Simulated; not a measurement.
# Au2TmIn, PBE: a self-consistent calculation at fixed positions

Program: an electronic-structure code (development build), plane waves with its own PAW datasets. The cell is strained, with displaced atoms. It was generated, and needn't be a real material.

## Input

Lengths are in Å, energies in eV and positions fractional. Keys for the starting density, mixing and convergence are left out.

```yaml
crystal:
  lattice:
    - [0.006563, 3.41953, 3.495978]
    - [3.509721, -0.025843, 3.528383]
    - [3.479052, 3.421266, 0.004826]
  atoms:
    - { symbol: Au, position: [0.252096, 0.25398, 0.247776] }
    - { symbol: Au, position: [0.758439, 0.754685, 0.74141] }
    - { symbol: Tm, position: [0.492495, 0.499664, 0.498963] }
    - { symbol: In, position: [0.998894, 0.014439, 0.974669] }
kpoints:
  mp_grid: { grid: [5, 5, 5], shift: [0.0, 0.5, 0.0] }
magnetization:
  spin_polarized: false
scf:
  occupations: { method: fermi_dirac }
  lower_state_search: "off"
hamiltonian:
  pseudopotentials: { kind: paw }
  xc: pbe
basis:
  ecutwfc: 420
```

## Result

- Free energy: -44810.4911 eV per cell, -11202.6228 eV per atom (its zero depends on the PAW datasets)
- Energy extrapolated to zero smearing: -44810.2837 eV per cell
- Valence electrons: 74
- k-points at the start of the run: 63
- Spin: not polarised

Electrons near each atom are the smooth valence density's integral over a sphere (radii in Å: Au 1.40, Tm 1.40, In 1.40). The spheres may overlap, only waves up to 11 Å⁻¹ are summed, and the values aren't ionic charges.

| Atom | Electrons |
|---|---|
| Au 1 | 17.85 |
| Au 2 | 17.85 |
| Tm 3 | 20.92 |
| In 4 | 11.44 |

Long-wave Fourier components of the smooth valence density, as the integral over the cell of the density times exp(-iG·r), in electrons:

| h k l | d, Å | Re | Im |
|---|---|---|---|
| 0 1 0 | 4.050 | -8.81 | -0.89 |
| 1 1 1 | 4.010 | -8.87 | -0.31 |
| 0 0 1 | 4.003 | -9.50 | 1.34 |
| 1 0 0 | 4.000 | -8.22 | -0.81 |
| 1 1 0 | 3.510 | -0.85 | 1.74 |
| 0 1 1 | 3.491 | -0.85 | 0.55 |
| 1 0 1 | 3.433 | -0.91 | 2.28 |
| 1 2 1 | 2.488 | 39.4 | -0.32 |
| 0 1 -1 | 2.464 | 38.9 | -2.75 |
| 1 0 -1 | 2.462 | 38.9 | -1.65 |
| 1 -1 0 | 2.456 | 38.9 | 1.11 |
| 2 1 1 | 2.445 | 38.6 | 0.79 |
| 1 1 2 | 2.439 | 38.5 | 2.41 |
| 1 2 0 | 2.123 | -7.62 | -1.50 |

This state isn't known to be the ground state. Spin polarisation was switched off, and a magnetic state may lie much lower.
